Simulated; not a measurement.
# S4TiHg3, r2SCAN: a self-consistent calculation at fixed positions

Program: an electronic-structure code (development build), plane waves with its own PAW datasets. The cell is a known structure type with other elements put in, at an estimated volume. It was generated, and needn't be a real material.

## Input

Lengths are in Å, energies in eV and positions fractional. Keys for the starting density, mixing and convergence are left out.

```yaml
crystal:
  lattice:
    - [-3.65925434, 3.65925434, 3.65925434]
    - [3.65925434, -3.65925434, 3.65925434]
    - [3.65925434, 3.65925434, -3.65925434]
  atoms:
    - { symbol: S, position: [0.334, 0.334, 0.334] }
    - { symbol: S, position: [0.666, 0.0, 0.0] }
    - { symbol: S, position: [0.0, 0.0, 0.666] }
    - { symbol: S, position: [0.0, 0.666, 0.0] }
    - { symbol: Ti, position: [0.0, 0.0, 0.0] }
    - { symbol: Hg, position: [0.0, 0.5, 0.5] }
    - { symbol: Hg, position: [0.5, 0.0, 0.5] }
    - { symbol: Hg, position: [0.5, 0.5, 0.0] }
kpoints:
  mp_grid: { grid: [4, 4, 4], shift: [0.0, 0.0, 0.0] }
magnetization:
  spin_polarized: false
scf:
  occupations: { method: fermi_dirac, width: 0.0287 }
  lower_state_search: "off"
hamiltonian:
  pseudopotentials: { kind: paw }
  xc: r2scan
basis:
  ecutwfc: 500
```

## Result

- Free energy: -47612.1576 eV per cell, -5951.5197 eV per atom (its zero depends on the PAW datasets)
- Energy extrapolated to zero smearing: -47612.1558 eV per cell
- Valence electrons: 96
- k-points at the start of the run: 8
- Spin: not polarised

Electrons near each atom are the smooth valence density's integral over a sphere (radii in Å: S 1.32, Ti 1.40, Hg 1.40). The spheres may overlap, only waves up to 11 Å⁻¹ are summed, and the values aren't ionic charges.

| Atom | Electrons |
|---|---|
| S 1 | 5.35 |
| S 2 | 5.35 |
| S 3 | 5.35 |
| S 4 | 5.35 |
| Ti 5 | 11.97 |
| Hg 6 | 18.34 |
| Hg 7 | 18.34 |
| Hg 8 | 18.34 |

Long-wave Fourier components of the smooth valence density, as its integral over the cell times exp(-iG·r), in electrons:

| h k l | d, Å | Re | Im |
|---|---|---|---|
| 0 0 1 | 5.175 | -2.38 | 0.00 |
| 0 1 0 | 5.175 | -2.38 | 0.00 |
| 0 1 -1 | 5.175 | -2.38 | 0.00 |
| 1 0 0 | 5.175 | -2.38 | 0.00 |
| 1 0 -1 | 5.175 | -2.38 | 0.00 |
| 1 -1 0 | 5.175 | -2.38 | 0.00 |
| 1 1 -1 | 3.659 | 44.4 | 0.00 |
| 1 -1 1 | 3.659 | 44.4 | 0.00 |
| 1 -1 -1 | 3.659 | 44.4 | 0.00 |
| 0 1 1 | 2.988 | -6.51 | 6.78 |
| 0 1 -2 | 2.988 | -6.51 | 6.78 |
| 0 2 -1 | 2.988 | -6.51 | -6.78 |
| 1 0 1 | 2.988 | -6.51 | 6.78 |
| 1 1 0 | 2.988 | -6.51 | 6.78 |

This state isn't known to be the ground state.
